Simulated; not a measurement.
# InGa, PBEsol: a self-consistent calculation at fixed positions

Program: an electronic-structure code (development build), plane waves with its own PAW datasets. The cell is a known structure type with other elements put in, then strained and with its atoms displaced. It was generated, and needn't be a real material.

## Input

Lengths are in Å, energies in eV and positions fractional. Keys for the starting density, mixing and convergence are left out.

```yaml
crystal:
  lattice:
    - [0.02651, 2.804568, 2.846365]
    - [2.796949, 0.004407, 2.868468]
    - [2.809557, 2.83928, -0.008201]
  atoms:
    - { symbol: In, position: [0.036475, 0.979966, 0.984634] }
    - { symbol: Ga, position: [0.257121, 0.234358, 0.293254] }
kpoints:
  mp_grid: { grid: [6, 6, 6], shift: [0.5, 0.5, 0.0] }
magnetization:
  spin_polarized: false
scf:
  occupations: { method: gaussian, width: 0.1075 }
  lower_state_search: "off"
hamiltonian:
  pseudopotentials: { kind: paw }
  xc: pbesol
basis:
  ecutwfc: 420
```

## Result

- Free energy: -9267.0657 eV per cell, -4633.5328 eV per atom (its zero depends on the PAW datasets)
- Energy extrapolated to zero smearing: -9267.0620 eV per cell
- Valence electrons: 26
- k-points at the start of the run: 108
- Spin: not polarised

Electrons near each atom are the smooth valence density's integral over a sphere (radii in Å: In 1.40, Ga 1.40). The spheres may overlap, only waves up to 11 Å⁻¹ are summed, and the values aren't ionic charges.

| Atom | Electrons |
|---|---|
| In 1 | 11.84 |
| Ga 2 | 12.35 |

Long-wave Fourier components of the smooth valence density, as its integral over the cell times exp(-iG·r), in electrons:

| h k l | d, Å | Re | Im |
|---|---|---|---|
| 0 0 1 | 3.281 | 5.49 | -8.34 |
| 1 1 1 | 3.269 | 10.1 | 9.21 |
| 0 1 0 | 3.261 | 8.93 | -8.41 |
| 1 0 0 | 3.228 | 7.38 | -11.2 |
| 1 1 0 | 2.861 | -1.64 | -1.22 |
| 1 0 1 | 2.819 | -1.26 | 1.80 |
| 0 1 1 | 2.790 | -1.70 | 3.07 |
| 0 1 -1 | 2.019 | 11.2 | 2.64 |
| 1 2 1 | 2.002 | 11.6 | -0.27 |
| 2 1 1 | 1.998 | 11.3 | -2.90 |
| 1 1 2 | 1.997 | 10.8 | -2.83 |
| 1 0 -1 | 1.992 | 11.1 | 0.05 |
| 1 -1 0 | 1.969 | 11.1 | -2.58 |
| 1 2 0 | 1.724 | 2.74 | 6.07 |

This state isn't known to be the ground state.
